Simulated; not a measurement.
# Pb4Pt4, PBE: a self-consistent calculation at fixed positions

Program: an electronic-structure code (development build), plane waves with its own PAW datasets. The cell is strained, with displaced atoms. It was generated, and needn't be a real material.

## Input

Lengths are in Å, energies in eV and positions fractional. Keys for the starting density, mixing and convergence are left out.

```yaml
crystal:
  lattice:
    - [6.471345, 3.676535, 0.178455]
    - [-2.092516, 3.564645, -0.023559]
    - [0.129697, 0.03995, 5.562537]
  atoms:
    - { symbol: Pb, position: [0.995301, 0.007561, 0.005731] }
    - { symbol: Pb, position: [0.500727, 0.50751, 0.986023] }
    - { symbol: Pb, position: [0.99539, 0.014583, 0.501965] }
    - { symbol: Pb, position: [0.497736, 0.500981, 0.502313] }
    - { symbol: Pt, position: [0.154954, 0.48082, 0.251008] }
    - { symbol: Pt, position: [0.666977, 0.000932, 0.239833] }
    - { symbol: Pt, position: [0.333328, 0.001615, 0.73821] }
    - { symbol: Pt, position: [0.831873, 0.501659, 0.752758] }
kpoints:
  mp_grid: { grid: [3, 4, 3], shift: [0.0, 0.0, 0.5] }
magnetization:
  spin_polarized: false
scf:
  occupations: { method: fermi_dirac }
  lower_state_search: "off"
hamiltonian:
  pseudopotentials: { kind: paw }
  xc: pbe
basis:
  ecutwfc: 420
```

## Result

- Free energy: -97713.7247 eV per cell, -12214.2156 eV per atom (its zero depends on the PAW datasets)
- Energy extrapolated to zero smearing: -97713.6492 eV per cell
- Valence electrons: 128
- k-points at the start of the run: 19
- Spin: not polarised

Electrons near each atom are the smooth valence density's integral over a sphere (radii in Å: Pb 1.40, Pt 1.40). The spheres may overlap, only waves up to 11 Å⁻¹ are summed, and the values aren't ionic charges.

| Atom | Electrons |
|---|---|
| Pb 1 | 12.30 |
| Pb 2 | 12.27 |
| Pb 3 | 12.31 |
| Pb 4 | 12.28 |
| Pt 5 | 17.02 |
| Pt 6 | 17.01 |
| Pt 7 | 17.03 |
| Pt 8 | 17.04 |

Long-wave Fourier components of the smooth valence density, as its integral over the cell times exp(-iG·r), in electrons:

| h k l | d, Å | Re | Im |
|---|---|---|---|
| 1 0 0 | 7.436 | 0.91 | 1.34 |
| 0 0 1 | 5.558 | -0.04 | 0.87 |
| 1 0 1 | 4.557 | 0.64 | -0.14 |
| 1 0 -1 | 4.353 | -0.28 | 4.43 |
| 0 1 0 | 4.133 | 0.06 | -2.57 |
| 2 0 0 | 3.718 | 11.8 | 0.32 |
| 1 -1 0 | 3.634 | 10.8 | 2.38 |
| 1 1 0 | 3.591 | 7.85 | -2.40 |
| 0 1 -1 | 3.333 | 1.36 | 1.84 |
| 0 1 1 | 3.300 | -1.74 | -0.41 |
| 2 0 1 | 3.160 | -40.1 | -2.44 |
| 1 -1 1 | 3.088 | 39.0 | 1.39 |
| 1 1 1 | 3.035 | 36.7 | 3.17 |
| 2 0 -1 | 3.024 | 38.4 | -0.37 |

This state isn't known to be the ground state.
